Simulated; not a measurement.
# BaGeAg2Se4, PBE: a self-consistent calculation at fixed positions

Program: an electronic-structure code (development build), plane waves with its own PAW datasets. The cell is a known structure type with other elements put in, at an estimated volume. It was generated, and needn't be a real material.

## Input

Lengths are in Å, energies in eV and positions fractional. Keys for the starting density, mixing and convergence are left out.

```yaml
crystal:
  lattice:
    - [-3.563992, 3.756332, 4.176123]
    - [3.563992, -3.756332, 4.176123]
    - [3.563992, 3.756332, -4.176123]
  atoms:
    - { symbol: Ba, position: [0.0, 0.0, 0.0] }
    - { symbol: Ge, position: [0.5, 0.5, 0.0] }
    - { symbol: Ag, position: [0.69269, 0.19269, 0.5] }
    - { symbol: Ag, position: [0.30731, 0.80731, 0.5] }
    - { symbol: Se, position: [0.52386, 0.53313, 0.40103] }
    - { symbol: Se, position: [0.1321, 0.12283, 0.59897] }
    - { symbol: Se, position: [0.47614, 0.87717, 0.00927] }
    - { symbol: Se, position: [0.8679, 0.46687, 0.99073] }
kpoints:
  mp_grid: { grid: [3, 4, 4], shift: [0.5, 0.0, 0.5] }
magnetization:
  spin_polarized: false
scf:
  occupations: { method: fermi_dirac, width: 0.0103 }
  lower_state_search: "off"
hamiltonian:
  pseudopotentials: { kind: paw }
  xc: pbe
total_charge: -2
basis:
  ecutwfc: 420
```

## Result

- Free energy: -47289.5299 eV per cell, -5911.1912 eV per atom (its zero depends on the PAW datasets)
- Energy extrapolated to zero smearing: -47289.5299 eV per cell
- Valence electrons: 128
- k-points at the start of the run: 24
- Spin: not polarised

Electrons near each atom are the smooth valence density's integral over a sphere (radii in Å: Ba 1.40, Ge 1.40, Ag 1.40, Se 1.40). The spheres may overlap, only waves up to 11 Å⁻¹ are summed, and the values aren't ionic charges.

| Atom | Electrons |
|---|---|
| Ba 1 | 7.38 |
| Ge 2 | 12.97 |
| Ag 3 | 18.08 |
| Ag 4 | 18.08 |
| Se 5 | 15.15 |
| Se 6 | 15.15 |
| Se 7 | 15.15 |
| Se 8 | 15.15 |

Long-wave Fourier components of the smooth valence density, as its integral over the cell times exp(-iG·r), in electrons:

| h k l | d, Å | Re | Im |
|---|---|---|---|
| 0 1 -1 | 5.586 | -26.1 | 0.00 |
| 1 0 0 | 5.586 | -26.1 | 0.00 |
| 1 0 -1 | 5.422 | -1.07 | 0.00 |
| 0 1 0 | 5.422 | -1.07 | 0.00 |
| 0 0 1 | 5.171 | -8.99 | 0.00 |
| 1 -1 0 | 5.171 | -8.98 | 0.00 |
| 1 1 -1 | 4.176 | -35.2 | 0.00 |
| 1 -1 1 | 3.756 | 5.82 | 0.00 |
| 1 -1 -1 | 3.564 | 2.21 | 0.00 |
| 1 1 -2 | 3.249 | 31.6 | -34.5 |
| 2 0 -1 | 3.249 | 31.6 | 34.5 |
| 0 2 -1 | 3.249 | 31.6 | 34.5 |
| 1 1 0 | 3.249 | 31.6 | -34.5 |
| 0 1 -2 | 3.088 | 7.44 | 23.7 |

This state isn't known to be the ground state.
